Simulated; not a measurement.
# O7Mg2P2, r2SCAN: a self-consistent calculation at fixed positions

Program: an electronic-structure code (development build), plane waves with its own PAW datasets. The cell is a known structure type with other elements put in, at an estimated volume, with no exact symmetry. It was generated, and needn't be a real material.

## Input

Lengths are in Å, energies in eV and positions fractional. Keys for the starting density, mixing and convergence are left out.

```yaml
crystal:
  lattice:
    - [3.19182962, 4.24150552, -0.11621034]
    - [3.11050273, -4.1777597, 0.0467132]
    - [1.11229715, 0.09685249, -4.30589762]
  atoms:
    - { symbol: O, position: [0.005597, 0.997934, 0.005966] }
    - { symbol: O, position: [0.408076, 0.078782, 0.274566] }
    - { symbol: O, position: [0.927165, 0.612501, 0.699779] }
    - { symbol: O, position: [0.642209, 0.964782, 0.71758] }
    - { symbol: O, position: [0.065773, 0.381269, 0.306546] }
    - { symbol: Mg, position: [0.317232, 0.705329, 0.495766] }
    - { symbol: Mg, position: [0.686147, 0.287915, 0.494758] }
    - { symbol: P, position: [0.213909, 0.223577, 0.133473] }
    - { symbol: P, position: [0.783662, 0.783913, 0.896178] }
    - { symbol: O, position: [0.405154, 0.398205, 0.786287] }
    - { symbol: O, position: [0.593586, 0.596103, 0.259216] }
kpoints:
  mp_grid: { grid: [4, 4, 4], shift: [0.0, 0.0, 0.0] }
magnetization:
  spin_polarized: false
scf:
  occupations: { method: fermi_dirac }
  lower_state_search: "off"
hamiltonian:
  pseudopotentials: { kind: paw }
  xc: r2scan
basis:
  ecutwfc: 500
```

## Result

- Free energy: -9360.7612 eV per cell, -850.9783 eV per atom (its zero depends on the PAW datasets)
- Energy extrapolated to zero smearing: -9360.7612 eV per cell
- Valence electrons: 72
- k-points at the start of the run: 36
- Spin: not polarised

Electrons near each atom are the smooth valence density's integral over a sphere (radii in Å: O 0.95, Mg 1.40, P 1.39). The spheres may overlap, only waves up to 11 Å⁻¹ are summed, and the values aren't ionic charges.

| Atom | Electrons |
|---|---|
| O 1 | 6.08 |
| O 2 | 5.91 |
| O 3 | 5.92 |
| O 4 | 5.95 |
| O 5 | 6.04 |
| Mg 6 | 9.81 |
| Mg 7 | 10.29 |
| P 8 | 8.77 |
| P 9 | 8.28 |
| O 10 | 5.87 |
| O 11 | 5.85 |

Long-wave Fourier components of the smooth valence density, as its integral over the cell times exp(-iG·r), in electrons:

| h k l | d, Å | Re | Im |
|---|---|---|---|
| 1 0 0 | 4.952 | -7.30 | 1.39 |
| 0 1 0 | 4.909 | -4.75 | -1.80 |
| 0 0 1 | 4.291 | -11.6 | -1.08 |
| 1 -1 0 | 4.207 | -0.67 | 0.23 |
| 1 0 1 | 3.701 | 1.57 | -0.06 |
| 0 1 1 | 3.580 | 2.87 | 0.24 |
| 1 -1 1 | 3.064 | 20.9 | -0.92 |
| 1 1 0 | 3.042 | 2.06 | 2.31 |
| 0 1 -1 | 2.967 | 13.9 | -0.59 |
| 1 -1 -1 | 2.947 | 19.9 | -0.94 |
| 1 0 -1 | 2.921 | 14.5 | -2.10 |
| 1 1 1 | 2.857 | -21.1 | 0.91 |
| 2 -1 0 | 2.556 | 7.50 | -0.36 |
| 1 -2 0 | 2.538 | 4.92 | -0.69 |

This state isn't known to be the ground state.
